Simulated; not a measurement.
# S3Sc2Si4, PBE: a self-consistent calculation at fixed positions

Program: an electronic-structure code (development build), plane waves with its own PAW datasets. The cell is a stack of two films. It was generated, and needn't be a real material.

## Input

Lengths are in Å, energies in eV and positions fractional. Keys for the starting density, mixing and convergence are left out.

```yaml
crystal:
  lattice:
    - [3.978236, 0.000805, -0.000194]
    - [-1.019463, -3.597529, -0.000235]
    - [-0.000565, 0.000917, 11.576305]
  atoms:
    - { symbol: S, position: [0.026058, 0.362163, 0.202175] }
    - { symbol: S, position: [0.243451, 0.138228, 0.334792] }
    - { symbol: S, position: [0.794956, 0.926101, 0.066192] }
    - { symbol: Sc, position: [0.632599, 0.464557, 0.485318] }
    - { symbol: Sc, position: [0.639623, 0.982256, 0.760279] }
    - { symbol: Si, position: [0.124169, 0.454578, 0.661569] }
    - { symbol: Si, position: [0.133088, 0.962437, 0.936148] }
    - { symbol: Si, position: [0.14197, 0.974485, 0.572912] }
    - { symbol: Si, position: [0.127767, 0.470823, 0.846644] }
kpoints:
  mp_grid: { grid: [5, 5, 2], shift: [0.5, 0.5, 0.0] }
magnetization:
  spin_polarized: false
scf:
  occupations: { method: fermi_dirac }
  lower_state_search: "off"
hamiltonian:
  pseudopotentials: { kind: paw }
  xc: pbe
basis:
  ecutwfc: 420
```

## Result

- Free energy: -9519.7201 eV per cell, -1057.7467 eV per atom (its zero depends on the PAW datasets)
- Energy extrapolated to zero smearing: -9519.6519 eV per cell
- Valence electrons: 56
- k-points at the start of the run: 26
- Spin: not polarised

Electrons near each atom are the smooth valence density's integral over a sphere (radii in Å: S 1.32, Sc 1.40, Si 1.40). The spheres may overlap, only waves up to 11 Å⁻¹ are summed, and the values aren't ionic charges.

| Atom | Electrons |
|---|---|
| S 1 | 5.35 |
| S 2 | 5.46 |
| S 3 | 5.44 |
| Sc 4 | 9.70 |
| Sc 5 | 9.88 |
| Si 6 | 4.24 |
| Si 7 | 4.14 |
| Si 8 | 3.97 |
| Si 9 | 4.17 |

Long-wave Fourier components of the smooth valence density, as its integral over the cell times exp(-iG·r), in electrons:

| h k l | d, Å | Re | Im |
|---|---|---|---|
| 0 0 1 | 11.576 | -5.53 | 6.13 |
| 0 0 2 | 5.788 | -1.76 | 0.63 |
| 0 0 3 | 3.859 | -6.50 | -6.48 |
| 1 0 0 | 3.827 | -0.33 | 5.24 |
| 1 0 -1 | 3.634 | 10.6 | 4.45 |
| 1 0 1 | 3.634 | 2.25 | -5.26 |
| 0 1 0 | 3.597 | 3.15 | -4.58 |
| 0 1 -1 | 3.435 | 12.4 | -1.81 |
| 0 1 1 | 3.435 | 3.67 | 9.05 |
| 1 0 -2 | 3.193 | -4.29 | 6.15 |
| 1 0 2 | 3.192 | 1.04 | -0.54 |
| 1 -1 0 | 3.073 | 2.14 | 2.38 |
| 0 1 -2 | 3.055 | -9.55 | 1.47 |
| 0 1 2 | 3.055 | -6.24 | 2.15 |

This state isn't known to be the ground state.
